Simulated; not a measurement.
# FeAl17N18, PBE: a self-consistent calculation at fixed positions

Program: an electronic-structure code (development build), plane waves with its own PAW datasets. The cell is a crystal's, with a point defect. It was generated, and needn't be a real material.

## Input

Lengths are in Å, energies in eV and positions fractional. Keys for the starting density, mixing and convergence are left out.

```yaml
crystal:
  lattice:
    - [9.2834162, 0.0, 0.0]
    - [-4.6417081, 8.03967427, 0.0]
    - [0.0, 0.0, 4.99757239]
  atoms:
    - { symbol: Fe, position: [0.111111111, 0.888888889, 0.0], spin: 4.0 }
    - { symbol: Al, position: [0.111111111, 0.222222222, 0.0] }
    - { symbol: Al, position: [0.111111111, 0.555555556, 0.0] }
    - { symbol: Al, position: [0.444444444, 0.888888889, 0.0] }
    - { symbol: Al, position: [0.444444444, 0.222222222, 0.0] }
    - { symbol: Al, position: [0.444444444, 0.555555556, 0.0] }
    - { symbol: Al, position: [0.777777778, 0.888888889, 0.0] }
    - { symbol: Al, position: [0.777777778, 0.222222222, 0.0] }
    - { symbol: Al, position: [0.777777778, 0.555555556, 0.0] }
    - { symbol: Al, position: [0.222222222, 0.777777778, 0.5] }
    - { symbol: Al, position: [0.222222222, 0.111111111, 0.5] }
    - { symbol: Al, position: [0.222222222, 0.444444444, 0.5] }
    - { symbol: Al, position: [0.555555556, 0.777777778, 0.5] }
    - { symbol: Al, position: [0.555555556, 0.111111111, 0.5] }
    - { symbol: Al, position: [0.555555556, 0.444444444, 0.5] }
    - { symbol: Al, position: [0.888888889, 0.777777778, 0.5] }
    - { symbol: Al, position: [0.888888889, 0.111111111, 0.5] }
    - { symbol: Al, position: [0.888888889, 0.444444444, 0.5] }
    - { symbol: "N", position: [0.111111111, 0.888888889, 0.376699011] }
    - { symbol: "N", position: [0.111111111, 0.222222222, 0.379] }
    - { symbol: "N", position: [0.111111111, 0.555555556, 0.379] }
    - { symbol: "N", position: [0.444444444, 0.888888889, 0.379] }
    - { symbol: "N", position: [0.444444444, 0.222222222, 0.379] }
    - { symbol: "N", position: [0.444444444, 0.555555556, 0.379] }
    - { symbol: "N", position: [0.777777778, 0.888888889, 0.379] }
    - { symbol: "N", position: [0.777777778, 0.222222222, 0.379] }
    - { symbol: "N", position: [0.777777778, 0.555555556, 0.379] }
    - { symbol: "N", position: [0.22154481, 0.77845519, 0.879737702] }
    - { symbol: "N", position: [0.22154481, 0.109756286, 0.879737702] }
    - { symbol: "N", position: [0.222222222, 0.444444444, 0.879] }
    - { symbol: "N", position: [0.555555556, 0.777777778, 0.879] }
    - { symbol: "N", position: [0.555555556, 0.111111111, 0.879] }
    - { symbol: "N", position: [0.555555556, 0.444444444, 0.879] }
    - { symbol: "N", position: [0.890243714, 0.77845519, 0.879737702] }
    - { symbol: "N", position: [0.888888889, 0.111111111, 0.879] }
    - { symbol: "N", position: [0.888888889, 0.444444444, 0.879] }
kpoints:
  mp_grid: { grid: [3, 3, 4], shift: [0.0, 0.0, 0.5] }
magnetization:
  spin_polarized: true
scf:
  occupations: { method: fermi_dirac }
hamiltonian:
  pseudopotentials: { kind: paw }
  xc: pbe
basis:
  ecutwfc: 420
total_charge: -1
```

## Result

- Free energy: -20564.6817 eV per cell, -571.2412 eV per atom (its zero depends on the PAW datasets)
- Energy extrapolated to zero smearing: -20564.6119 eV per cell
- Valence electrons: 158
- k-points at the start of the run: 8
- Spin: collinear
- Total spin moment of the cell: about 4.0 μB

Electrons near each atom are the smooth valence density's integral over a sphere (radii in Å: Fe 1.40, Al 1.40, N 1.02). The spheres may overlap, only waves up to 11 Å⁻¹ are summed, and the values aren't ionic charges. The spin moments are the program's own, from other spheres that don't overlap.

| Atom | Electrons | Spin moment, μB |
|---|---|---|
| Fe 1 | 16.81 | 2.72 |
| Al 2 | 3.50 | 0.00 |
| Al 3 | 3.50 | 0.00 |
| Al 4 | 3.50 | 0.00 |
| Al 5 | 3.50 | 0.00 |
| Al 6 | 3.50 | 0.00 |
| Al 7 | 3.50 | 0.00 |
| Al 8 | 3.52 | 0.00 |
| Al 9 | 3.50 | 0.00 |
| Al 10 | 3.49 | 0.01 |
| Al 11 | 3.49 | 0.01 |
| Al 12 | 3.51 | 0.00 |
| Al 13 | 3.51 | 0.00 |
| Al 14 | 3.50 | 0.00 |
| Al 15 | 3.51 | 0.00 |
| Al 16 | 3.49 | 0.01 |
| Al 17 | 3.50 | 0.00 |
| Al 18 | 3.50 | 0.00 |
| N 19 | 5.18 | 0.07 |
| N 20 | 5.20 | 0.00 |
| N 21 | 5.20 | 0.00 |
| N 22 | 5.20 | 0.00 |
| N 23 | 5.20 | 0.00 |
| N 24 | 5.20 | 0.00 |
| N 25 | 5.20 | 0.00 |
| N 26 | 5.20 | 0.00 |
| N 27 | 5.20 | 0.00 |
| N 28 | 5.18 | 0.07 |
| N 29 | 5.18 | 0.07 |
| N 30 | 5.20 | 0.01 |
| N 31 | 5.20 | 0.01 |
| N 32 | 5.20 | 0.00 |
| N 33 | 5.20 | 0.01 |
| N 34 | 5.18 | 0.07 |
| N 35 | 5.20 | 0.00 |
| N 36 | 5.20 | 0.00 |

Long-wave Fourier components of the smooth valence density, as its integral over the cell times exp(-iG·r), in electrons:

| h k l | d, Å | Re | Im |
|---|---|---|---|
| 0 1 0 | 8.040 | 9.91 | 8.31 |
| 1 0 0 | 8.040 | 9.91 | -8.31 |
| 1 -1 0 | 8.040 | 2.24 | -12.7 |
| 0 0 1 | 4.998 | 12.5 | -0.02 |
| 1 1 0 | 4.642 | 12.3 | 0.00 |
| 1 -2 0 | 4.642 | -6.14 | -10.6 |
| 2 -1 0 | 4.642 | -6.14 | -10.6 |
| 0 1 1 | 4.244 | 9.28 | 7.77 |
| 0 1 -1 | 4.244 | 9.26 | 7.80 |
| 1 0 1 | 4.244 | 9.26 | -7.80 |
| 1 0 -1 | 4.244 | 9.28 | -7.77 |
| 1 -1 1 | 4.244 | 2.09 | -11.9 |
| 1 -1 -1 | 4.244 | 2.13 | -11.9 |
| 0 2 0 | 4.020 | 2.07 | 11.8 |

This state isn't known to be the ground state.
